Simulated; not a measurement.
# AgLi2Au, PBE: a self-consistent calculation at fixed positions

Program: an electronic-structure code (development build), plane waves with its own PAW datasets. The cell is a known structure type with other elements put in, then strained and with its atoms displaced. It was generated, and needn't be a real material.

## Input

Lengths are in Å, energies in eV and positions fractional. Keys for the starting density, mixing and convergence are left out.

```yaml
crystal:
  lattice:
    - [0.069587, 3.206171, 3.260339]
    - [3.178664, 0.171277, 3.158649]
    - [3.322335, 3.248152, 0.027606]
  atoms:
    - { symbol: Ag, position: [0.043965, 0.982534, 0.001598] }
    - { symbol: Li, position: [0.225824, 0.237493, 0.227499] }
    - { symbol: Li, position: [0.422835, 0.556397, 0.508842] }
    - { symbol: Au, position: [0.749307, 0.722894, 0.773977] }
kpoints:
  mp_grid: { grid: [5, 5, 5], shift: [0.0, 0.5, 0.5] }
magnetization:
  spin_polarized: false
scf:
  occupations: { method: fermi_dirac }
  lower_state_search: "off"
hamiltonian:
  pseudopotentials: { kind: paw }
  xc: pbe
basis:
  ecutwfc: 420
```

## Result

- Free energy: -21150.2806 eV per cell, -5287.5702 eV per atom (its zero depends on the PAW datasets)
- Energy extrapolated to zero smearing: -21150.2583 eV per cell
- Valence electrons: 44
- k-points at the start of the run: 63
- Spin: not polarised

Electrons near each atom are the smooth valence density's integral over a sphere (radii in Å: Ag 1.40, Li 1.40, Au 1.40). The spheres may overlap, only waves up to 11 Å⁻¹ are summed, and the values aren't ionic charges.

| Atom | Electrons |
|---|---|
| Ag 1 | 18.19 |
| Li 2 | 2.75 |
| Li 3 | 2.83 |
| Au 4 | 17.90 |

Long-wave Fourier components of the smooth valence density, as its integral over the cell times exp(-iG·r), in electrons:

| h k l | d, Å | Re | Im |
|---|---|---|---|
| 1 1 1 | 3.780 | 11.8 | -14.7 |
| 0 0 1 | 3.733 | 14.7 | 11.5 |
| 1 0 0 | 3.669 | 12.2 | 6.71 |
| 0 1 0 | 3.515 | 9.89 | 13.3 |
| 0 1 1 | 3.209 | 0.66 | -0.10 |
| 1 1 0 | 3.193 | 0.89 | -4.50 |
| 1 0 1 | 3.134 | 0.37 | -1.66 |
| 1 1 2 | 2.322 | 21.5 | -2.16 |
| 1 0 -1 | 2.293 | 21.0 | -0.43 |
| 2 1 1 | 2.285 | 20.1 | -2.43 |
| 1 2 1 | 2.236 | 20.7 | 1.21 |
| 0 1 -1 | 2.191 | 20.0 | 3.12 |
| 1 -1 0 | 2.170 | 19.0 | -3.55 |
| 0 1 2 | 1.974 | 5.44 | -4.04 |

This state isn't known to be the ground state.
